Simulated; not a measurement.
# In5AgSe8, a composed functional: a self-consistent calculation at fixed positions

Program: an electronic-structure code (development build), plane waves with its own PAW datasets. The cell matches entry 1509418 of the Crystallography Open Database, at 1.010 times its volume per atom.

## Input

Lengths are in Å, energies in eV and positions fractional. Keys for the starting density, mixing and convergence are left out.

```yaml
crystal:
  lattice:
    - [5.81219128, 0.0, 0.0]
    - [0.0, 5.81219128, 0.0]
    - [0.0, 0.0, 11.65999772]
  atoms:
    - { symbol: In, position: [0.0, 0.5, 0.25013] }
    - { symbol: In, position: [0.5, 0.0, 0.74987] }
    - { symbol: In, position: [0.0, 0.5, 0.74987] }
    - { symbol: In, position: [0.5, 0.0, 0.25013] }
    - { symbol: Ag, position: [0.0, 0.0, 0.5] }
    - { symbol: In, position: [0.5, 0.5, 0.0] }
    - { symbol: Se, position: [0.22834, 0.22834, 0.11225] }
    - { symbol: Se, position: [0.22834, 0.77166, 0.88775] }
    - { symbol: Se, position: [0.77166, 0.77166, 0.11225] }
    - { symbol: Se, position: [0.77166, 0.22834, 0.88775] }
    - { symbol: Se, position: [0.72177, 0.72177, 0.61414] }
    - { symbol: Se, position: [0.72177, 0.27823, 0.38586] }
    - { symbol: Se, position: [0.27823, 0.27823, 0.61414] }
    - { symbol: Se, position: [0.27823, 0.72177, 0.38586] }
kpoints:
  mp_grid: { grid: [3, 3, 2], shift: [0.5, 0.5, 0.5] }
magnetization:
  spin_polarized: false
scf:
  occupations: { method: fermi_dirac }
  lower_state_search: "off"
hamiltonian:
  pseudopotentials: { kind: paw }
  xc: { exchange: { rpbe: 0.11, pbe: 0.89 }, correlation: pbesol }
basis:
  ecutwfc: 420
```

## Result

- Free energy: -79456.9975 eV per cell, -5675.4998 eV per atom (its zero depends on the PAW datasets)
- Energy extrapolated to zero smearing: -79456.9950 eV per cell
- Valence electrons: 212
- k-points at the start of the run: 3
- Spin: not polarised

Electrons near each atom are the smooth valence density's integral over a sphere (radii in Å: In 1.40, Ag 1.40, Se 1.40). The spheres may overlap, only waves up to 11 Å⁻¹ are summed, and the values aren't ionic charges.

| Atom | Electrons |
|---|---|
| In 1 | 11.50 |
| In 2 | 11.50 |
| In 3 | 11.50 |
| In 4 | 11.50 |
| Ag 5 | 18.08 |
| In 6 | 11.53 |
| Se 7 | 15.08 |
| Se 8 | 15.08 |
| Se 9 | 15.08 |
| Se 10 | 15.08 |
| Se 11 | 15.02 |
| Se 12 | 15.02 |
| Se 13 | 15.02 |
| Se 14 | 15.02 |

Long-wave Fourier components of the smooth valence density, as its integral over the cell times exp(-iG·r), in electrons:

| h k l | d, Å | Re | Im |
|---|---|---|---|
| 0 0 1 | 11.660 | -5.74 | 0.00 |
| 0 0 2 | 5.830 | 1.10 | 0.00 |
| 0 1 0 | 5.812 | 3.66 | 0.00 |
| 1 0 0 | 5.812 | 3.66 | 0.00 |
| 0 1 1 | 5.202 | -13.6 | 0.00 |
| 0 1 -1 | 5.202 | -13.6 | 0.00 |
| 1 0 1 | 5.202 | -13.6 | 0.00 |
| 1 0 -1 | 5.202 | -13.6 | 0.00 |
| 0 1 2 | 4.116 | 5.75 | 0.00 |
| 0 1 -2 | 4.116 | 5.75 | 0.00 |
| 1 0 2 | 4.116 | 5.75 | 0.00 |
| 1 0 -2 | 4.116 | 5.75 | 0.00 |
| 1 1 0 | 4.110 | -10.1 | 0.00 |
| 1 -1 0 | 4.110 | -10.1 | 0.00 |

This state isn't known to be the ground state.
